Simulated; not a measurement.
# V2Ca6N6, r2SCAN: a self-consistent calculation at fixed positions

Program: an electronic-structure code (development build), plane waves with its own PAW datasets. The cell matches entry 1005057 of the Crystallography Open Database, at 1.028 times its volume per atom.

## Input

Lengths are in Å, energies in eV and positions fractional. Keys for the starting density, mixing and convergence are left out.

```yaml
crystal:
  lattice:
    - [6.77907062, 0.0, 0.0]
    - [0.0, 5.11079554, 0.0]
    - [1.30802657, 0.0, 6.65476243]
  atoms:
    - { symbol: V, position: [0.8028, 0.25, 0.3028] }
    - { symbol: V, position: [0.1972, 0.75, 0.6972] }
    - { symbol: Ca, position: [0.3915, 0.25, 0.8915] }
    - { symbol: Ca, position: [0.6085, 0.75, 0.1085] }
    - { symbol: Ca, position: [0.9021, 0.25, 0.8297] }
    - { symbol: Ca, position: [0.0979, 0.75, 0.1703] }
    - { symbol: Ca, position: [0.3298, 0.25, 0.4022] }
    - { symbol: Ca, position: [0.6702, 0.75, 0.5978] }
    - { symbol: "N", position: [0.6268, 0.25, 0.1271] }
    - { symbol: "N", position: [0.3732, 0.75, 0.8729] }
    - { symbol: "N", position: [0.318, 0.75, 0.4315] }
    - { symbol: "N", position: [0.682, 0.25, 0.5685] }
    - { symbol: "N", position: [0.9317, 0.75, 0.8159] }
    - { symbol: "N", position: [0.0683, 0.25, 0.1841] }
kpoints:
  mp_grid: { grid: [3, 4, 3], shift: [0.0, 0.5, 0.0] }
magnetization:
  spin_polarized: false
scf:
  occupations: { method: fermi_dirac }
  lower_state_search: "off"
hamiltonian:
  pseudopotentials: { kind: paw }
  xc: r2scan
basis:
  ecutwfc: 500
```

## Result

- Free energy: -19090.6247 eV per cell, -1363.6160 eV per atom (its zero depends on the PAW datasets)
- Energy extrapolated to zero smearing: -19090.6238 eV per cell
- Valence electrons: 116
- k-points at the start of the run: 10
- Spin: not polarised

Electrons near each atom are the smooth valence density's integral over a sphere (radii in Å: V 1.40, Ca 1.40, N 1.02). The spheres may overlap, only waves up to 11 Å⁻¹ are summed, and the values aren't ionic charges.

| Atom | Electrons |
|---|---|
| V 1 | 13.30 |
| V 2 | 13.30 |
| Ca 3 | 8.52 |
| Ca 4 | 8.52 |
| Ca 5 | 8.51 |
| Ca 6 | 8.51 |
| Ca 7 | 8.52 |
| Ca 8 | 8.52 |
| N 9 | 4.91 |
| N 10 | 4.91 |
| N 11 | 4.84 |
| N 12 | 4.84 |
| N 13 | 4.85 |
| N 14 | 4.85 |

Long-wave Fourier components of the smooth valence density, as the integral over the cell of the density times exp(-iG·r), in electrons:

| h k l | d, Å | Re | Im |
|---|---|---|---|
| 0 0 1 | 6.655 | 1.71 | 0.00 |
| 1 0 0 | 6.652 | -1.86 | 0.00 |
| 1 0 1 | 5.237 | 10.6 | 0.00 |
| 1 0 -1 | 4.308 | -4.48 | 0.00 |
| 0 1 1 | 4.053 | -16.1 | 0.00 |
| 0 1 -1 | 4.053 | 16.1 | 0.00 |
| 1 1 0 | 4.053 | 16.0 | 0.00 |
| 1 -1 0 | 4.053 | -16.0 | 0.00 |
| 1 1 1 | 3.658 | -6.40 | 0.00 |
| 1 -1 1 | 3.658 | 6.40 | 0.00 |
| 0 0 2 | 3.327 | -14.4 | 0.00 |
| 2 0 0 | 3.326 | -14.2 | 0.00 |
| 1 1 -1 | 3.294 | 0.07 | 0.00 |
| 1 -1 -1 | 3.294 | -0.07 | 0.00 |

This state isn't known to be the ground state.
